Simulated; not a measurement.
# HSiAlCa, HSE06: a self-consistent calculation at fixed positions

Program: an electronic-structure code (development build), plane waves with its own PAW datasets. The cell is a known structure type with other elements put in, at an estimated volume. It was generated, and needn't be a real material.

## Input

Lengths are in Å, energies in eV and positions fractional. Keys for the starting density, mixing and convergence are left out.

```yaml
crystal:
  lattice:
    - [3.988674, 0.0, 0.0]
    - [-1.994337, 3.454296, 0.0]
    - [0.0, 0.0, 4.643557]
  atoms:
    - { symbol: H, position: [0.6667, 0.3333, 0.925] }
    - { symbol: Si, position: [0.3333, 0.6667, 0.4337] }
    - { symbol: Al, position: [0.6667, 0.3333, 0.5568] }
    - { symbol: Ca, position: [0.0, 0.0, 0.0] }
kpoints:
  mp_grid: { grid: [3, 3, 2], shift: [0, 0, 0] }
magnetization:
  spin_polarized: false
scf:
  occupations: { method: fermi_dirac }
hamiltonian:
  pseudopotentials: { kind: paw }
  xc: hse06
basis:
  ecutwfc: 420
```

## Result

The hybrid ran on the mesh above. Its free energy and density were then corrected to a 5×5×4 mesh, by adding the change that a PBE run showed between the two meshes.

- Free energy: -3009.2449 eV per cell, -752.3112 eV per atom (its zero depends on the PAW datasets)
- Valence electrons: 18
- k-points at the start of the run: 8
- Spin: not polarised

Electrons near each atom are the smooth valence density's integral over a sphere (radii in Å: H 0.66, Si 1.40, Al 1.40, Ca 1.40). The spheres may overlap, only waves up to 11 Å⁻¹ are summed, and the values aren't ionic charges.

| Atom | Electrons |
|---|---|
| H 1 | 0.71 |
| Si 2 | 3.60 |
| Al 3 | 2.51 |
| Ca 4 | 8.46 |

Long-wave Fourier components of the smooth valence density, as its integral over the cell times exp(-iG·r), in electrons:

| h k l | d, Å | Re | Im |
|---|---|---|---|
| 0 0 1 | 4.644 | 4.54 | -0.08 |
| 1 0 0 | 3.454 | 4.56 | -0.02 |
| 0 1 0 | 3.454 | 4.56 | 0.02 |
| 1 -1 0 | 3.454 | 4.55 | 0.02 |
| 0 1 1 | 2.772 | 6.15 | -1.00 |
| 0 1 -1 | 2.772 | 4.77 | -0.88 |
| 1 0 1 | 2.772 | 4.77 | 0.88 |
| 1 0 -1 | 2.772 | 6.15 | 1.00 |
| 1 -1 1 | 2.772 | 6.16 | -1.00 |
| 1 -1 -1 | 2.772 | 4.77 | -0.88 |
| 0 0 2 | 2.322 | 5.02 | 0.69 |
| 1 1 0 | 1.994 | 3.85 | 0.00 |
| 1 -2 0 | 1.994 | 3.85 | 0.00 |
| 2 -1 0 | 1.994 | 3.85 | 0.00 |

This state isn't known to be the ground state.
